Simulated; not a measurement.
# Rb, PBE: a self-consistent calculation at fixed positions

Program: an electronic-structure code (development build), plane waves with its own PAW datasets. The cell is a known structure type with other elements put in, then strained and with its atoms displaced. It was generated, and needn't be a real material.

## Input

Lengths are in Å, energies in eV and positions fractional. Keys for the starting density, mixing and convergence are left out.

```yaml
crystal:
  lattice:
    - [0.097334, 2.869879, 2.746106]
    - [2.898694, -0.10476, 2.948201]
    - [2.697344, 2.870623, 0.09659]
  atoms:
    - { symbol: Rb, position: [0.012449, 0.001232, 0.978294] }
kpoints:
  mp_grid: { grid: [6, 5, 6], shift: [0.0, 0.0, 0.5] }
magnetization:
  spin_polarized: false
scf:
  occupations: { method: fermi_dirac }
  lower_state_search: "off"
hamiltonian:
  pseudopotentials: { kind: paw }
  xc: pbe
basis:
  ecutwfc: 420
```

## Result

- Free energy: -3266.7682 eV per cell, -3266.7682 eV per atom (its zero depends on the PAW datasets)
- Energy extrapolated to zero smearing: -3266.7527 eV per cell
- Valence electrons: 9
- k-points at the start of the run: 90
- Spin: not polarised

Electrons near each atom are the smooth valence density's integral over a sphere (radii in Å: Rb 1.40). The spheres may overlap, only waves up to 11 Å⁻¹ are summed, and the values aren't ionic charges.

| Atom | Electrons |
|---|---|
| Rb 1 | 7.49 |

Long-wave Fourier components of the smooth valence density, as its integral over the cell times exp(-iG·r), in electrons:

| h k l | d, Å | Re | Im |
|---|---|---|---|
| 0 1 0 | 3.455 | 4.80 | -0.04 |
| 1 1 1 | 3.294 | 4.58 | 0.23 |
| 1 0 0 | 3.133 | 4.33 | -0.34 |
| 0 0 1 | 3.132 | 4.30 | 0.59 |
| 1 0 1 | 2.920 | 4.00 | 0.23 |
| 1 1 0 | 2.785 | 3.74 | -0.32 |
| 0 1 1 | 2.736 | 3.63 | 0.47 |
| 1 2 1 | 2.065 | 2.04 | 0.09 |
| 0 1 -1 | 2.050 | 1.97 | -0.29 |
| 1 -1 0 | 2.031 | 1.93 | -0.14 |
| 2 1 1 | 1.982 | 1.80 | -0.05 |
| 1 1 2 | 1.964 | 1.71 | 0.32 |
| 1 0 -1 | 1.856 | 1.39 | -0.30 |
| 1 -1 1 | 1.796 | 1.26 | 0.08 |

This state isn't known to be the ground state.
